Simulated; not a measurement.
# Se4CrNb2, r2SCAN: a self-consistent calculation at fixed positions

Program: an electronic-structure code (development build), plane waves with its own PAW datasets. The cell is strained, with displaced atoms. It was generated, and needn't be a real material.

## Input

Lengths are in Å, energies in eV and positions fractional. Keys for the starting density, mixing and convergence are left out.

```yaml
crystal:
  lattice:
    - [-0.005419, 3.445336, 0.040154]
    - [4.092677, -1.665472, 5.611132]
    - [3.009414, -0.068117, -5.544481]
  atoms:
    - { symbol: Se, position: [0.650105, 0.253464, 0.989994] }
    - { symbol: Se, position: [0.338276, 0.726754, 0.022633] }
    - { symbol: Cr, position: [0.983099, 0.980937, 0.993498] }
    - { symbol: Se, position: [0.885536, 0.812547, 0.560254] }
    - { symbol: Se, position: [0.137175, 0.196784, 0.429028] }
    - { symbol: Nb, position: [0.267259, 0.500019, 0.339651] }
    - { symbol: Nb, position: [0.710542, 0.457612, 0.653143] }
kpoints:
  mp_grid: { grid: [5, 3, 3], shift: [0.5, 0.5, 0.5] }
magnetization:
  spin_polarized: false
scf:
  occupations: { method: gaussian, width: 0.1677 }
  lower_state_search: "off"
hamiltonian:
  pseudopotentials: { kind: paw }
  xc: r2scan
basis:
  ecutwfc: 500
```

## Result

- Free energy: -34426.4479 eV per cell, -4918.0640 eV per atom (its zero depends on the PAW datasets)
- Energy extrapolated to zero smearing: -34426.4105 eV per cell
- Valence electrons: 104
- k-points at the start of the run: 23
- Spin: not polarised

Electrons near each atom are the smooth valence density's integral over a sphere (radii in Å: Se 1.40, Cr 1.40, Nb 1.40). The spheres may overlap, only waves up to 11 Å⁻¹ are summed, and the values aren't ionic charges.

| Atom | Electrons |
|---|---|
| Se 1 | 15.18 |
| Se 2 | 15.15 |
| Cr 3 | 13.38 |
| Se 4 | 15.20 |
| Se 5 | 15.54 |
| Nb 6 | 11.52 |
| Nb 7 | 11.52 |

Long-wave Fourier components of the smooth valence density, as the integral over the cell of the density times exp(-iG·r), in electrons:

| h k l | d, Å | Re | Im |
|---|---|---|---|
| 0 1 0 | 6.281 | -1.18 | -1.81 |
| 0 0 1 | 5.693 | 2.69 | -1.74 |
| 0 1 -1 | 5.580 | 17.6 | 1.36 |
| 0 1 1 | 3.529 | 4.30 | 3.24 |
| 0 2 -1 | 3.449 | 4.95 | -5.01 |
| 1 0 0 | 3.329 | 10.6 | -0.78 |
| 1 -1 0 | 3.315 | 13.7 | -0.58 |
| 0 1 -2 | 3.153 | 0.27 | 1.02 |
| 0 2 0 | 3.140 | -16.1 | 4.24 |
| 1 0 -1 | 3.051 | 3.89 | 1.27 |
| 1 -1 1 | 2.995 | -10.1 | 0.94 |
| 0 0 2 | 2.846 | 39.0 | -0.14 |
| 0 2 -2 | 2.790 | -37.9 | -1.55 |
| 1 -1 -1 | 2.750 | -39.3 | 1.74 |

This state isn't known to be the ground state. Spin polarisation was switched off, and a magnetic state may lie much lower.
